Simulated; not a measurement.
# Bi4Th2, LDA: a self-consistent calculation at fixed positions

Program: an electronic-structure code (development build), plane waves with its own PAW datasets. The cell is strained, with displaced atoms. It was generated, and needn't be a real material.

## Input

Lengths are in Å, energies in eV and positions fractional. Keys for the starting density, mixing and convergence are left out.

```yaml
crystal:
  lattice:
    - [4.621016, -0.031184, 0.07251]
    - [-0.031184, 4.512976, 0.033882]
    - [0.150088, 0.070133, 9.604082]
  atoms:
    - { symbol: Bi, position: [0.99733, 0.016612, 0.991891] }
    - { symbol: Bi, position: [0.504212, 0.510469, 0.011353] }
    - { symbol: Bi, position: [0.490353, 0.002781, 0.624342] }
    - { symbol: Bi, position: [0.992629, 0.479859, 0.366105] }
    - { symbol: Th, position: [0.505862, 0.996677, 0.278645] }
    - { symbol: Th, position: [0.991611, 0.496565, 0.713585] }
kpoints:
  mp_grid: { grid: [4, 4, 2], shift: [0.0, 0.5, 0.0] }
magnetization:
  spin_polarized: false
scf:
  occupations: { method: fermi_dirac }
  lower_state_search: "off"
hamiltonian:
  pseudopotentials: { kind: paw }
  xc: lda
basis:
  ecutwfc: 420
```

## Result

- Free energy: -74091.2839 eV per cell, -12348.5473 eV per atom (its zero depends on the PAW datasets)
- Energy extrapolated to zero smearing: -74091.2416 eV per cell
- Valence electrons: 84
- k-points at the start of the run: 16
- Spin: not polarised

Electrons near each atom are the smooth valence density's integral over a sphere (radii in Å: Bi 1.40, Th 1.40). The spheres may overlap, only waves up to 11 Å⁻¹ are summed, and the values aren't ionic charges.

| Atom | Electrons |
|---|---|
| Bi 1 | 12.89 |
| Bi 2 | 12.90 |
| Bi 3 | 13.00 |
| Bi 4 | 13.00 |
| Th 5 | 8.47 |
| Th 6 | 8.45 |

Long-wave Fourier components of the smooth valence density, as the integral over the cell of the density times exp(-iG·r), in electrons:

| h k l | d, Å | Re | Im |
|---|---|---|---|
| 0 0 1 | 9.600 | 4.29 | -0.97 |
| 0 0 2 | 4.800 | 7.93 | -1.19 |
| 1 0 0 | 4.619 | -0.01 | 0.96 |
| 0 1 0 | 4.512 | 0.07 | -2.03 |
| 1 0 1 | 4.214 | 0.90 | -1.16 |
| 1 0 -1 | 4.112 | -0.57 | 2.24 |
| 0 1 1 | 4.108 | -0.72 | 4.87 |
| 0 1 -1 | 4.060 | 0.26 | -3.69 |
| 1 0 2 | 3.382 | -1.72 | 16.2 |
| 0 1 2 | 3.313 | 1.93 | -11.9 |
| 1 0 -2 | 3.277 | 0.06 | -15.9 |
| 0 1 -2 | 3.263 | -0.19 | 11.4 |
| 1 -1 0 | 3.251 | -8.77 | 1.52 |
| 1 1 0 | 3.205 | -8.42 | -3.60 |

This state isn't known to be the ground state.
